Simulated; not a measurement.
# Br3PbCs, a composed functional: a self-consistent calculation at fixed positions

Program: an electronic-structure code (development build), plane waves with its own PAW datasets. The cell is strained, with displaced atoms. It was generated, and needn't be a real material.

## Input

Lengths are in Å, energies in eV and positions fractional. Keys for the starting density, mixing and convergence are left out.

```yaml
crystal:
  lattice:
    - [5.832053, 0.061426, 0.161155]
    - [0.061426, 5.870724, 0.130843]
    - [0.161155, 0.130843, 5.746425]
  atoms:
    - { symbol: Br, position: [0.972658, 0.529577, 0.495357] }
    - { symbol: Br, position: [0.473966, 0.018806, 0.47945] }
    - { symbol: Br, position: [0.488116, 0.49243, 0.002966] }
    - { symbol: Pb, position: [0.494307, 0.508749, 0.493205] }
    - { symbol: Cs, position: [0.998402, 0.99637, 0.007061] }
kpoints:
  mp_grid: { grid: [3, 3, 3], shift: [0.5, 0.0, 0.5] }
magnetization:
  spin_polarized: false
scf:
  occupations: { method: fermi_dirac }
  lower_state_search: "off"
hamiltonian:
  pseudopotentials: { kind: paw }
  xc:
    exchange: { pbe: { weight: 1.0, kappa: 1.181, mu: 0.1936 } }
    correlation: pbe
basis:
  ecutwfc: 420
```

## Result

- Free energy: -25844.0222 eV per cell, -5168.8044 eV per atom (its zero depends on the PAW datasets)
- Energy extrapolated to zero smearing: -25844.0222 eV per cell
- Valence electrons: 44
- k-points at the start of the run: 14
- Spin: not polarised

Electrons near each atom are the smooth valence density's integral over a sphere (radii in Å: Br 1.40, Pb 1.40, Cs 1.40). The spheres may overlap, only waves up to 11 Å⁻¹ are summed, and the values aren't ionic charges.

| Atom | Electrons |
|---|---|
| Br 1 | 6.11 |
| Br 2 | 6.09 |
| Br 3 | 6.12 |
| Pb 4 | 11.89 |
| Cs 5 | 6.68 |

Long-wave Fourier components of the smooth valence density, as its integral over the cell times exp(-iG·r), in electrons:

| h k l | d, Å | Re | Im |
|---|---|---|---|
| 0 1 0 | 5.865 | -10.6 | 0.89 |
| 1 0 0 | 5.824 | -10.6 | -0.72 |
| 0 0 1 | 5.736 | -10.5 | -1.76 |
| 1 0 1 | 4.204 | 9.90 | 0.73 |
| 0 1 1 | 4.194 | 9.97 | -1.12 |
| 1 1 0 | 4.173 | 9.95 | 0.38 |
| 1 -1 0 | 4.094 | 10.3 | -1.87 |
| 0 1 -1 | 4.013 | 9.72 | -0.76 |
| 1 0 -1 | 3.979 | 9.73 | -0.67 |
| 1 1 1 | 3.494 | 6.40 | 0.83 |
| 1 -1 1 | 3.345 | 5.32 | 1.41 |
| 1 -1 -1 | 3.320 | 5.46 | 1.49 |
| 1 1 -1 | 3.266 | 5.39 | 0.81 |
| 0 2 0 | 2.933 | 18.1 | -2.08 |

This state isn't known to be the ground state.
